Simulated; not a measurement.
# Bi4S8Tl4, PBE: a self-consistent calculation at fixed positions

Program: an electronic-structure code (development build), plane waves with its own PAW datasets. The cell is a known structure type with other elements put in, then strained and with its atoms displaced. It was generated, and needn't be a real material.

## Input

Lengths are in Å, energies in eV and positions fractional. Keys for the starting density, mixing and convergence are left out.

```yaml
crystal:
  lattice:
    - [9.298165, 0.129365, -0.005616]
    - [0.058007, 3.831444, -0.025214]
    - [4.477274, -0.010574, 11.431375]
  atoms:
    - { symbol: Bi, position: [0.570918, 0.240972, 0.611489] }
    - { symbol: Bi, position: [0.42271, 0.726816, 0.386323] }
    - { symbol: Bi, position: [0.190634, 0.236373, 0.884132] }
    - { symbol: Bi, position: [0.801253, 0.761885, 0.111885] }
    - { symbol: S, position: [0.598316, 0.253899, 0.12241] }
    - { symbol: S, position: [0.404901, 0.755259, 0.879159] }
    - { symbol: Tl, position: [0.041917, 0.236286, 0.64788] }
    - { symbol: Tl, position: [0.947278, 0.752435, 0.360562] }
    - { symbol: S, position: [0.651999, 0.256745, 0.393902] }
    - { symbol: S, position: [0.345531, 0.739242, 0.602789] }
    - { symbol: Tl, position: [0.67866, 0.273502, 0.861081] }
    - { symbol: Tl, position: [0.312077, 0.762227, 0.144902] }
    - { symbol: S, position: [0.218216, 0.238661, 0.389991] }
    - { symbol: S, position: [0.789671, 0.767209, 0.598757] }
    - { symbol: S, position: [0.066473, 0.231425, 0.107644] }
    - { symbol: S, position: [0.941074, 0.741422, 0.894437] }
kpoints:
  mp_grid: { grid: [2, 5, 2], shift: [0.5, 0.5, 0.0] }
magnetization:
  spin_polarized: false
scf:
  occupations: { method: fermi_dirac }
  lower_state_search: "off"
hamiltonian:
  pseudopotentials: { kind: paw }
  xc: pbe
basis:
  ecutwfc: 420
```

## Result

- Free energy: -102584.4017 eV per cell, -6411.5251 eV per atom (its zero depends on the PAW datasets)
- Energy extrapolated to zero smearing: -102584.4008 eV per cell
- Valence electrons: 160
- k-points at the start of the run: 10
- Spin: not polarised

Electrons near each atom are the smooth valence density's integral over a sphere (radii in Å: Bi 1.40, S 1.32, Tl 1.40). The spheres may overlap, only waves up to 11 Å⁻¹ are summed, and the values aren't ionic charges.

| Atom | Electrons |
|---|---|
| Bi 1 | 12.73 |
| Bi 2 | 12.76 |
| Bi 3 | 12.69 |
| Bi 4 | 12.73 |
| S 5 | 5.28 |
| S 6 | 5.24 |
| Tl 7 | 11.16 |
| Tl 8 | 11.19 |
| S 9 | 5.32 |
| S 10 | 5.32 |
| Tl 11 | 11.17 |
| Tl 12 | 11.18 |
| S 13 | 5.27 |
| S 14 | 5.27 |
| S 15 | 5.24 |
| S 16 | 5.29 |

Long-wave Fourier components of the smooth valence density, as its integral over the cell times exp(-iG·r), in electrons:

| h k l | d, Å | Re | Im |
|---|---|---|---|
| 0 0 1 | 11.433 | -0.84 | -0.30 |
| 1 0 0 | 8.656 | -4.71 | -0.04 |
| 1 0 1 | 8.564 | 7.89 | 0.81 |
| 1 0 -1 | 5.939 | 10.7 | -0.76 |
| 1 0 2 | 5.850 | 7.44 | 1.91 |
| 0 0 2 | 5.717 | 5.26 | 0.77 |
| 2 0 1 | 4.647 | -1.49 | -0.18 |
| 2 0 0 | 4.328 | -2.25 | 0.03 |
| 2 0 2 | 4.282 | -4.86 | 0.93 |
| 1 0 -2 | 4.129 | -13.2 | 1.75 |
| 1 0 3 | 4.079 | 11.5 | -1.00 |
| 0 1 0 | 3.830 | 1.47 | 0.04 |
| 0 0 3 | 3.811 | -2.44 | -0.07 |
| 0 1 -1 | 3.646 | -31.7 | -0.51 |

This state isn't known to be the ground state.
